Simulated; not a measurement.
# V2O6Ca2, r2SCAN +U: a self-consistent calculation at fixed positions

Program: an electronic-structure code (development build), plane waves with its own PAW datasets. The cell is a known structure type with other elements put in, at an estimated volume. It was generated, and needn't be a real material.

## Input

Lengths are in Å, energies in eV and positions fractional. Keys for the starting density, mixing and convergence are left out.

```yaml
crystal:
  lattice:
    - [0.0, 3.91563161, 3.91563161]
    - [3.91563161, 0.0, 3.91563161]
    - [3.91563161, 3.91563161, 0.0]
  symmetry: { detect: false, time_reversal: true }
  atoms:
    - { symbol: V, position: [0.0, 0.0, 0.0], spin: 1.0 }
    - { symbol: V, position: [0.5, 0.5, 0.5], spin: 1.0 }
    - { symbol: O, position: [0.75, 0.25, 0.25] }
    - { symbol: O, position: [0.25, 0.75, 0.75] }
    - { symbol: O, position: [0.25, 0.75, 0.25] }
    - { symbol: O, position: [0.75, 0.25, 0.75] }
    - { symbol: O, position: [0.25, 0.25, 0.75] }
    - { symbol: O, position: [0.75, 0.75, 0.25] }
    - { symbol: Ca, position: [0.25, 0.25, 0.25] }
    - { symbol: Ca, position: [0.75, 0.75, 0.75] }
kpoints:
  mp_grid: { grid: [4, 4, 4], shift: [0.0, 0.0, 0.0] }
magnetization:
  spin_polarized: true
scf:
  occupations: { method: fermi_dirac }
hamiltonian:
  pseudopotentials: { kind: paw }
  xc: r2scan
  hubbard:
    projectors: all-electron-ortho-atomic
    sites: [{ species: V, l: d, u_eff: 3.61 }]
basis:
  ecutwfc: 500
```

## Result

- Free energy: -12896.3123 eV per cell, -1289.6312 eV per atom (its zero depends on the PAW datasets)
- Energy extrapolated to zero smearing: -12896.3114 eV per cell
- Valence electrons: 82
- k-points at the start of the run: 36
- Spin: collinear
- Total spin moment of the cell: about 2.0 μB

Electrons near each atom are the smooth valence density's integral over a sphere (radii in Å: V 1.40, O 0.95, Ca 1.40). The spheres may overlap, only waves up to 11 Å⁻¹ are summed, and the values aren't ionic charges. The spin moments are the program's own, from other spheres that don't overlap.

| Atom | Electrons | Spin moment, μB |
|---|---|---|
| V 1 | 12.98 | 0.88 |
| V 2 | 12.98 | 0.88 |
| O 3 | 5.74 | -0.03 |
| O 4 | 5.74 | -0.03 |
| O 5 | 5.74 | -0.03 |
| O 6 | 5.74 | -0.03 |
| O 7 | 5.74 | -0.03 |
| O 8 | 5.74 | -0.03 |
| Ca 9 | 8.28 | 0.00 |
| Ca 10 | 8.28 | 0.00 |

Long-wave Fourier components of the smooth valence density, as its integral over the cell times exp(-iG·r), in electrons:

| h k l | d, Å | Re | Im |
|---|---|---|---|
| 0 1 1 | 3.916 | 15.9 | 0.00 |
| 1 0 1 | 3.916 | 15.8 | 0.00 |
| 1 1 0 | 3.916 | 15.9 | 0.00 |
| 1 1 2 | 2.769 | 17.1 | 0.00 |
| 1 2 1 | 2.769 | 17.0 | 0.00 |
| 1 -1 0 | 2.769 | 16.9 | 0.00 |
| 2 1 1 | 2.769 | 16.9 | 0.00 |
| 0 1 -1 | 2.769 | 17.1 | 0.00 |
| 1 0 -1 | 2.769 | 17.0 | 0.00 |
| 0 1 2 | 2.361 | -0.09 | 0.00 |
| 1 2 0 | 2.361 | 0.10 | 0.00 |
| 1 2 2 | 2.361 | -0.10 | 0.00 |
| 1 -1 1 | 2.361 | 0.08 | 0.00 |
| 1 -1 -1 | 2.361 | -0.02 | 0.00 |

This state isn't known to be the ground state.
